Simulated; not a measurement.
# Au2Cd2Li4Ga2As2, r2SCAN: a self-consistent calculation at fixed positions

Program: an electronic-structure code (development build), plane waves with its own PAW datasets. The cell is a stack of two films. It was generated, and needn't be a real material.

## Input

Lengths are in Å, energies in eV and positions fractional. Keys for the starting density, mixing and convergence are left out.

```yaml
crystal:
  lattice:
    - [4.231947, 0.068221, -0.018627]
    - [2.175055, 3.716021, -0.009218]
    - [-0.064712, 0.000382, 15.395339]
  atoms:
    - { symbol: Au, position: [0.469104, 0.19731, 0.108392] }
    - { symbol: Au, position: [0.822188, 0.470086, 0.403201] }
    - { symbol: Cd, position: [0.253097, 0.759568, 0.234582] }
    - { symbol: Cd, position: [0.50005, 0.140441, 0.509605] }
    - { symbol: Li, position: [0.226235, 0.776368, 0.028467] }
    - { symbol: Li, position: [0.486659, 0.198874, 0.28847] }
    - { symbol: Li, position: [0.92604, 0.483624, 0.168975] }
    - { symbol: Li, position: [0.240922, 0.76917, 0.447549] }
    - { symbol: Ga, position: [0.101327, 0.073288, 0.650279] }
    - { symbol: Ga, position: [0.407443, 0.379933, 0.842003] }
    - { symbol: As, position: [0.448175, 0.39982, 0.716266] }
    - { symbol: As, position: [0.762612, 0.755547, 0.880666] }
kpoints:
  mp_grid: { grid: [5, 5, 2], shift: [0.0, 0.0, 0.0] }
magnetization:
  spin_polarized: false
scf:
  occupations: { method: fermi_dirac }
hamiltonian:
  pseudopotentials: { kind: paw }
  xc: r2scan
basis:
  ecutwfc: 500
```

## Result

- Free energy: -60992.9044 eV per cell, -5082.7420 eV per atom (its zero depends on the PAW datasets)
- Energy extrapolated to zero smearing: -60992.8536 eV per cell
- Valence electrons: 146
- k-points at the start of the run: 26
- Spin: not polarised

Electrons near each atom are the smooth valence density's integral over a sphere (radii in Å: Au 1.40, Cd 1.40, Li 1.40, Ga 1.40, As 1.40). The spheres may overlap, only waves up to 11 Å⁻¹ are summed, and the values aren't ionic charges.

| Atom | Electrons |
|---|---|
| Au 1 | 17.90 |
| Au 2 | 17.86 |
| Cd 3 | 18.83 |
| Cd 4 | 18.71 |
| Li 5 | 2.61 |
| Li 6 | 2.95 |
| Li 7 | 3.28 |
| Li 8 | 3.25 |
| Ga 9 | 11.84 |
| Ga 10 | 12.73 |
| As 11 | 14.54 |
| As 12 | 14.08 |

Long-wave Fourier components of the smooth valence density, as its integral over the cell times exp(-iG·r), in electrons:

| h k l | d, Å | Re | Im |
|---|---|---|---|
| 0 0 1 | 15.395 | -10.5 | -2.09 |
| 0 0 2 | 7.697 | -9.62 | 0.94 |
| 0 0 3 | 5.132 | -26.0 | -6.59 |
| 0 0 4 | 3.849 | -10.7 | 15.4 |
| 1 1 0 | 3.720 | -1.34 | 21.2 |
| 0 1 0 | 3.680 | -6.53 | -16.7 |
| 1 1 -1 | 3.622 | 8.89 | 20.4 |
| 1 0 0 | 3.618 | -32.5 | -12.4 |
| 1 1 1 | 3.610 | -14.9 | 13.2 |
| 0 1 1 | 3.580 | 9.86 | 12.1 |
| 0 1 -1 | 3.579 | -16.2 | 15.9 |
| 1 0 -1 | 3.528 | -0.11 | 2.13 |
| 1 0 1 | 3.516 | -9.67 | -9.04 |
| 1 1 -2 | 3.359 | -37.3 | 12.1 |

This state isn't known to be the ground state.
